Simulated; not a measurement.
# Sr4Mn2F2O6, r2SCAN: a self-consistent calculation at fixed positions

Program: an electronic-structure code (development build), plane waves with its own PAW datasets. The cell is a known structure type with other elements put in, at an estimated volume. It was generated, and needn't be a real material.

## Input

Lengths are in Å, energies in eV and positions fractional. Keys for the starting density, mixing and convergence are left out.

```yaml
crystal:
  lattice:
    - [3.84116515, 0.0, 0.0]
    - [0.0, 3.84116515, 0.0]
    - [0.0, 0.0, 13.08862952]
  atoms:
    - { symbol: Sr, position: [0.25, 0.25, 0.1219] }
    - { symbol: Sr, position: [0.75, 0.75, 0.8781] }
    - { symbol: Sr, position: [0.25, 0.25, 0.39498] }
    - { symbol: Sr, position: [0.75, 0.75, 0.60502] }
    - { symbol: Mn, position: [0.75, 0.75, 0.27216] }
    - { symbol: Mn, position: [0.25, 0.25, 0.72784] }
    - { symbol: F, position: [0.75, 0.75, 0.0674] }
    - { symbol: F, position: [0.25, 0.25, 0.9326] }
    - { symbol: O, position: [0.25, 0.75, 0.2461] }
    - { symbol: O, position: [0.75, 0.25, 0.2461] }
    - { symbol: O, position: [0.75, 0.25, 0.7539] }
    - { symbol: O, position: [0.25, 0.75, 0.7539] }
    - { symbol: O, position: [0.75, 0.75, 0.4188] }
    - { symbol: O, position: [0.25, 0.25, 0.5812] }
kpoints:
  mp_grid: { grid: [5, 5, 2], shift: [0.0, 0.0, 0.0] }
magnetization:
  spin_polarized: false
scf:
  occupations: { method: fermi_dirac, width: 0.0451 }
  lower_state_search: "off"
hamiltonian:
  pseudopotentials: { kind: paw }
  xc: r2scan
basis:
  ecutwfc: 500
```

## Result

- Free energy: -27075.4777 eV per cell, -1933.9627 eV per atom (its zero depends on the PAW datasets)
- Energy extrapolated to zero smearing: -27075.4003 eV per cell
- Valence electrons: 120
- k-points at the start of the run: 12
- Spin: not polarised

Electrons near each atom are the smooth valence density's integral over a sphere (radii in Å: Sr 1.40, Mn 1.40, F 0.96, O 0.95). The spheres may overlap, only waves up to 11 Å⁻¹ are summed, and the values aren't ionic charges.

| Atom | Electrons |
|---|---|
| Sr 1 | 8.08 |
| Sr 2 | 8.08 |
| Sr 3 | 8.09 |
| Sr 4 | 8.09 |
| Mn 5 | 15.32 |
| Mn 6 | 15.32 |
| F 7 | 6.72 |
| F 8 | 6.72 |
| O 9 | 5.74 |
| O 10 | 5.74 |
| O 11 | 5.74 |
| O 12 | 5.74 |
| O 13 | 5.67 |
| O 14 | 5.67 |

Long-wave Fourier components of the smooth valence density, as its integral over the cell times exp(-iG·r), in electrons:

| h k l | d, Å | Re | Im |
|---|---|---|---|
| 0 0 1 | 13.089 | -2.61 | 0.00 |
| 0 0 2 | 6.544 | -29.6 | 0.00 |
| 0 0 3 | 4.363 | 8.15 | 0.00 |
| 0 1 1 | 3.686 | 17.5 | 0.00 |
| 0 1 -1 | 3.686 | -17.5 | 0.00 |
| 1 0 1 | 3.686 | 17.5 | 0.00 |
| 1 0 -1 | 3.686 | -17.5 | 0.00 |
| 0 1 2 | 3.313 | -5.94 | 0.00 |
| 0 1 -2 | 3.313 | 5.94 | 0.00 |
| 1 0 2 | 3.313 | -5.94 | 0.00 |
| 1 0 -2 | 3.313 | 5.94 | 0.00 |
| 0 0 4 | 3.272 | 12.4 | 0.00 |
| 0 1 3 | 2.883 | -13.9 | 0.00 |
| 0 1 -3 | 2.883 | 13.9 | 0.00 |

This state isn't known to be the ground state.
